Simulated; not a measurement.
# HoClSe4Bi2, PBE: a self-consistent calculation at fixed positions

Program: an electronic-structure code (development build), plane waves with its own PAW datasets. The cell is a known structure type with other elements put in, then strained and with its atoms displaced. It was generated, and needn't be a real material.

## Input

Lengths are in Å, energies in eV and positions fractional. Keys for the starting density, mixing and convergence are left out.

```yaml
crystal:
  lattice:
    - [4.439942, -0.028414, -0.021496]
    - [-0.028414, 4.394081, -0.0821]
    - [-0.049618, -0.189505, 10.16047]
  atoms:
    - { symbol: Ho, position: [0.991702, 0.008137, 0.003471] }
    - { symbol: Cl, position: [0.975337, 0.996843, 0.496632] }
    - { symbol: Se, position: [0.50601, 0.998226, 0.859772] }
    - { symbol: Se, position: [0.98435, 0.496039, 0.848333] }
    - { symbol: Se, position: [0.530588, 0.002883, 0.149677] }
    - { symbol: Se, position: [0.013373, 0.537282, 0.146268] }
    - { symbol: Bi, position: [0.487138, 0.495981, 0.739264] }
    - { symbol: Bi, position: [0.458806, 0.528718, 0.293951] }
kpoints:
  mp_grid: { grid: [4, 4, 2], shift: [0.0, 0.0, 0.5] }
magnetization:
  spin_polarized: false
scf:
  occupations: { method: fermi_dirac }
  lower_state_search: "off"
hamiltonian:
  pseudopotentials: { kind: paw }
  xc: pbe
basis:
  ecutwfc: 420
```

## Result

- Free energy: -59066.1734 eV per cell, -7383.2717 eV per atom (its zero depends on the PAW datasets)
- Energy extrapolated to zero smearing: -59065.8968 eV per cell
- Valence electrons: 122
- k-points at the start of the run: 16
- Spin: not polarised

Electrons near each atom are the smooth valence density's integral over a sphere (radii in Å: Ho 1.40, Cl 1.28, Se 1.40, Bi 1.40). The spheres may overlap, only waves up to 11 Å⁻¹ are summed, and the values aren't ionic charges.

| Atom | Electrons |
|---|---|
| Ho 1 | 19.47 |
| Cl 2 | 6.11 |
| Se 3 | 15.50 |
| Se 4 | 15.51 |
| Se 5 | 15.33 |
| Se 6 | 15.39 |
| Bi 7 | 13.07 |
| Bi 8 | 12.85 |

Long-wave Fourier components of the smooth valence density, as its integral over the cell times exp(-iG·r), in electrons:

| h k l | d, Å | Re | Im |
|---|---|---|---|
| 0 0 1 | 10.155 | 45.6 | -0.32 |
| 0 0 2 | 5.077 | -13.0 | 4.07 |
| 1 0 0 | 4.439 | 1.14 | 1.31 |
| 0 1 0 | 4.391 | 1.21 | 3.52 |
| 0 1 -1 | 4.087 | 11.1 | 2.17 |
| 1 0 -1 | 4.083 | 16.2 | 3.25 |
| 1 0 1 | 4.053 | 12.3 | 2.04 |
| 0 1 1 | 3.977 | 19.5 | -1.78 |
| 0 0 3 | 3.385 | -24.9 | -3.09 |
| 0 1 -2 | 3.385 | 34.4 | 1.15 |
| 1 0 -2 | 3.359 | 32.7 | 7.60 |
| 1 0 2 | 3.325 | 33.8 | -1.39 |
| 0 1 2 | 3.262 | 36.6 | -5.71 |
| 1 -1 0 | 3.143 | -11.3 | 5.92 |

This state isn't known to be the ground state.
